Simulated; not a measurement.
# Si2Sb4, a composed functional: a self-consistent calculation at fixed positions

Program: an electronic-structure code (development build), plane waves with its own PAW datasets. The cell is a known structure type with other elements put in, at an estimated volume. It was generated, and needn't be a real material.

## Input

Lengths are in Å, energies in eV and positions fractional. Keys for the starting density, mixing and convergence are left out.

```yaml
crystal:
  lattice:
    - [5.742403, 0.0, 0.0]
    - [0.0, 5.742403, 0.0]
    - [0.0, 0.0, 3.738844]
  atoms:
    - { symbol: Si, position: [0.0, 0.0, 0.0] }
    - { symbol: Si, position: [0.5, 0.5, 0.5] }
    - { symbol: Sb, position: [0.3063, 0.3063, 0.0] }
    - { symbol: Sb, position: [0.1937, 0.8063, 0.5] }
    - { symbol: Sb, position: [0.6937, 0.6937, 0.0] }
    - { symbol: Sb, position: [0.8063, 0.1937, 0.5] }
kpoints:
  mp_grid: { grid: [3, 3, 5], shift: [0.5, 0.5, 0.5] }
magnetization:
  spin_polarized: false
scf:
  occupations: { method: fermi_dirac }
  lower_state_search: "off"
hamiltonian:
  pseudopotentials: { kind: paw }
  xc: { exchange: r2scan, correlation: pbe }
basis:
  ecutwfc: 500
```

## Result

- Free energy: -27266.4560 eV per cell, -4544.4093 eV per atom (its zero depends on the PAW datasets)
- Energy extrapolated to zero smearing: -27266.3888 eV per cell
- Valence electrons: 68
- k-points at the start of the run: 9
- Spin: not polarised

Electrons near each atom are the smooth valence density's integral over a sphere (radii in Å: Si 1.40, Sb 1.40). The spheres may overlap, only waves up to 11 Å⁻¹ are summed, and the values aren't ionic charges.

| Atom | Electrons |
|---|---|
| Si 1 | 4.15 |
| Si 2 | 4.15 |
| Sb 3 | 13.40 |
| Sb 4 | 13.40 |
| Sb 5 | 13.40 |
| Sb 6 | 13.40 |

Long-wave Fourier components of the smooth valence density, as its integral over the cell times exp(-iG·r), in electrons:

| h k l | d, Å | Re | Im |
|---|---|---|---|
| 1 1 0 | 4.061 | 9.24 | 0.00 |
| 1 -1 0 | 4.061 | 9.24 | 0.00 |
| 0 1 1 | 3.133 | -10.2 | 0.00 |
| 0 1 -1 | 3.133 | -10.2 | 0.00 |
| 1 0 1 | 3.133 | -10.2 | 0.00 |
| 1 0 -1 | 3.133 | -10.2 | 0.00 |
| 0 2 0 | 2.871 | -24.1 | 0.00 |
| 2 0 0 | 2.871 | -24.1 | 0.00 |
| 1 1 1 | 2.751 | -29.0 | 0.00 |
| 1 1 -1 | 2.751 | -29.0 | 0.00 |
| 1 -1 1 | 2.751 | 29.0 | 0.00 |
| 1 -1 -1 | 2.751 | 29.0 | 0.00 |
| 1 2 0 | 2.568 | 18.9 | 0.00 |
| 1 -2 0 | 2.568 | -18.9 | 0.00 |

This state isn't known to be the ground state.
